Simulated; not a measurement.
# Ga3Mg3Pb3, PBE: a self-consistent calculation at fixed positions

Program: an electronic-structure code (development build), plane waves with its own PAW datasets. The cell is a known structure type with other elements put in, then strained and with its atoms displaced. It was generated, and needn't be a real material.

## Input

Lengths are in Å, energies in eV and positions fractional. Keys for the starting density, mixing and convergence are left out.

```yaml
crystal:
  lattice:
    - [3.897761, 6.665331, -0.058337]
    - [-3.788882, 6.602469, -0.164313]
    - [0.064033, -0.077671, 4.566674]
  atoms:
    - { symbol: Ga, position: [0.996478, 0.99066, 0.001894] }
    - { symbol: Ga, position: [0.345771, 0.332454, 0.467757] }
    - { symbol: Ga, position: [0.691814, 0.642171, 0.4881] }
    - { symbol: Mg, position: [0.74134, 0.25898, 0.47596] }
    - { symbol: Mg, position: [0.248625, 0.020803, 0.492998] }
    - { symbol: Mg, position: [0.003521, 0.761769, 0.523755] }
    - { symbol: Pb, position: [0.436701, 0.569474, 0.008218] }
    - { symbol: Pb, position: [0.613435, 0.968289, 0.013578] }
    - { symbol: Pb, position: [0.971906, 0.415675, 0.937449] }
kpoints:
  mp_grid: { grid: [3, 3, 4], shift: [0.0, 0.5, 0.5] }
magnetization:
  spin_polarized: false
scf:
  occupations: { method: methfessel_paxton, width: 0.0585 }
  lower_state_search: "off"
hamiltonian:
  pseudopotentials: { kind: paw }
  xc: pbe
basis:
  ecutwfc: 420
```

## Result

- Free energy: -52839.4647 eV per cell, -5871.0516 eV per atom (its zero depends on the PAW datasets)
- Energy extrapolated to zero smearing: -52839.4651 eV per cell
- Valence electrons: 111
- k-points at the start of the run: 18
- Spin: not polarised

Electrons near each atom are the smooth valence density's integral over a sphere (radii in Å: Ga 1.40, Mg 1.40, Pb 1.40). The spheres may overlap, only waves up to 11 Å⁻¹ are summed, and the values aren't ionic charges.

| Atom | Electrons |
|---|---|
| Ga 1 | 11.89 |
| Ga 2 | 11.79 |
| Ga 3 | 11.87 |
| Mg 4 | 8.87 |
| Mg 5 | 8.76 |
| Mg 6 | 8.82 |
| Pb 7 | 11.96 |
| Pb 8 | 11.95 |
| Pb 9 | 11.97 |

Long-wave Fourier components of the smooth valence density, as its integral over the cell times exp(-iG·r), in electrons:

| h k l | d, Å | Re | Im |
|---|---|---|---|
| 1 0 0 | 6.698 | 1.21 | 6.69 |
| 1 1 0 | 6.630 | 1.91 | -0.95 |
| 0 1 0 | 6.599 | -1.84 | -0.18 |
| 0 0 1 | 4.563 | -5.04 | -0.96 |
| 2 1 0 | 3.860 | 11.7 | -4.89 |
| 1 -1 0 | 3.842 | 15.7 | -3.31 |
| 0 1 -1 | 3.828 | 8.38 | 6.00 |
| 1 1 -1 | 3.821 | 4.51 | 1.66 |
| 1 2 0 | 3.803 | 6.30 | 4.08 |
| 1 0 1 | 3.784 | 4.68 | 10.1 |
| 1 0 -1 | 3.758 | 5.51 | -3.90 |
| 1 1 1 | 3.701 | 9.08 | -2.94 |
| 0 1 1 | 3.683 | 5.50 | 1.59 |
| 2 0 0 | 3.349 | 6.54 | 2.25 |

This state isn't known to be the ground state.
